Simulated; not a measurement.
# N2SbZr2, r2SCAN: a self-consistent calculation at fixed positions

Program: an electronic-structure code (development build), plane waves with its own PAW datasets. The cell is a known structure type with other elements put in, at an estimated volume. It was generated, and needn't be a real material.

## Input

Lengths are in Å, energies in eV and positions fractional. Keys for the starting density, mixing and convergence are left out.

```yaml
crystal:
  lattice:
    - [0.0, 3.646049, 0.0]
    - [3.646049, 0.0, 0.0]
    - [1.823025, 1.823025, -5.776212]
  atoms:
    - { symbol: "N", position: [0.25, 0.75, 0.5] }
    - { symbol: "N", position: [0.75, 0.25, 0.5] }
    - { symbol: Sb, position: [0.0, 0.0, 0.0] }
    - { symbol: Zr, position: [0.344, 0.344, 0.312] }
    - { symbol: Zr, position: [0.656, 0.656, 0.688] }
kpoints:
  mp_grid: { grid: [5, 5, 3], shift: [0.5, 0.5, 0.0] }
magnetization:
  spin_polarized: false
scf:
  occupations: { method: fermi_dirac }
  lower_state_search: "off"
hamiltonian:
  pseudopotentials: { kind: paw }
  xc: r2scan
basis:
  ecutwfc: 500
```

## Result

- Free energy: -15664.7410 eV per cell, -3132.9482 eV per atom (its zero depends on the PAW datasets)
- Energy extrapolated to zero smearing: -15664.7056 eV per cell
- Valence electrons: 49
- k-points at the start of the run: 24
- Spin: not polarised

Electrons near each atom are the smooth valence density's integral over a sphere (radii in Å: N 1.02, Sb 1.40, Zr 1.40). The spheres may overlap, only waves up to 11 Å⁻¹ are summed, and the values aren't ionic charges.

| Atom | Electrons |
|---|---|
| N 1 | 5.11 |
| N 2 | 5.11 |
| Sb 3 | 13.30 |
| Zr 4 | 10.39 |
| Zr 5 | 10.39 |

Long-wave Fourier components of the smooth valence density, as its integral over the cell times exp(-iG·r), in electrons:

| h k l | d, Å | Re | Im |
|---|---|---|---|
| 0 0 1 | 5.776 | -3.82 | 0.00 |
| 0 1 0 | 3.477 | 2.40 | 0.00 |
| 0 1 1 | 3.477 | 2.40 | 0.00 |
| 1 0 0 | 3.477 | 2.40 | 0.00 |
| 1 0 1 | 3.477 | 2.40 | 0.00 |
| 0 0 2 | 2.888 | 7.42 | 0.00 |
| 0 1 -1 | 2.648 | 17.9 | 0.00 |
| 1 0 2 | 2.648 | 17.9 | 0.00 |
| 1 0 -1 | 2.648 | 17.9 | 0.00 |
| 0 1 2 | 2.648 | 17.9 | 0.00 |
| 1 1 1 | 2.578 | 11.3 | 0.00 |
| 1 -1 0 | 2.578 | 11.3 | 0.00 |
| 1 1 0 | 2.354 | 9.30 | 0.00 |
| 1 1 2 | 2.354 | 9.30 | 0.00 |

This state isn't known to be the ground state.
